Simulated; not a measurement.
# PdRb, PBE: a self-consistent calculation at fixed positions

Program: an electronic-structure code (development build), plane waves with its own PAW datasets. The cell is a known structure type with other elements put in, at an estimated volume. It was generated, and needn't be a real material.

## Input

Lengths are in Å, energies in eV and positions fractional. Keys for the starting density, mixing and convergence are left out.

```yaml
crystal:
  lattice:
    - [0.0, 3.262976, 3.262976]
    - [3.262976, 0.0, 3.262976]
    - [3.262976, 3.262976, 0.0]
  atoms:
    - { symbol: Pd, position: [0.25, 0.25, 0.25] }
    - { symbol: Rb, position: [0.0, 0.0, 0.0] }
kpoints:
  mp_grid: { grid: [5, 5, 5], shift: [0.0, 0.0, 0.0] }
magnetization:
  spin_polarized: false
scf:
  occupations: { method: fermi_dirac }
  lower_state_search: "off"
hamiltonian:
  pseudopotentials: { kind: paw }
  xc: pbe
basis:
  ecutwfc: 420
```

## Result

- Free energy: -10238.3853 eV per cell, -5119.1926 eV per atom (its zero depends on the PAW datasets)
- Energy extrapolated to zero smearing: -10238.3752 eV per cell
- Valence electrons: 27
- k-points at the start of the run: 10
- Spin: not polarised

Electrons near each atom are the smooth valence density's integral over a sphere (radii in Å: Pd 1.40, Rb 1.40). The spheres may overlap, only waves up to 11 Å⁻¹ are summed, and the values aren't ionic charges.

| Atom | Electrons |
|---|---|
| Pd 1 | 17.22 |
| Rb 2 | 7.58 |

Long-wave Fourier components of the smooth valence density, as its integral over the cell times exp(-iG·r), in electrons:

| h k l | d, Å | Re | Im |
|---|---|---|---|
| 0 1 0 | 3.768 | 5.25 | -13.7 |
| 1 0 0 | 3.768 | 5.25 | -13.7 |
| 1 1 1 | 3.768 | 5.25 | 13.7 |
| 0 0 1 | 3.768 | 5.25 | -13.7 |
| 0 1 1 | 3.263 | -7.89 | 0.00 |
| 1 0 1 | 3.263 | -7.89 | 0.00 |
| 1 1 0 | 3.263 | -7.89 | 0.00 |
| 1 1 2 | 2.307 | 11.8 | 0.00 |
| 1 -1 0 | 2.307 | 11.8 | 0.00 |
| 0 1 -1 | 2.307 | 11.8 | 0.00 |
| 1 0 -1 | 2.307 | 11.8 | 0.00 |
| 1 2 1 | 2.307 | 11.8 | 0.00 |
| 2 1 1 | 2.307 | 11.8 | 0.00 |
| 0 1 2 | 1.968 | 1.73 | 7.31 |

This state isn't known to be the ground state.
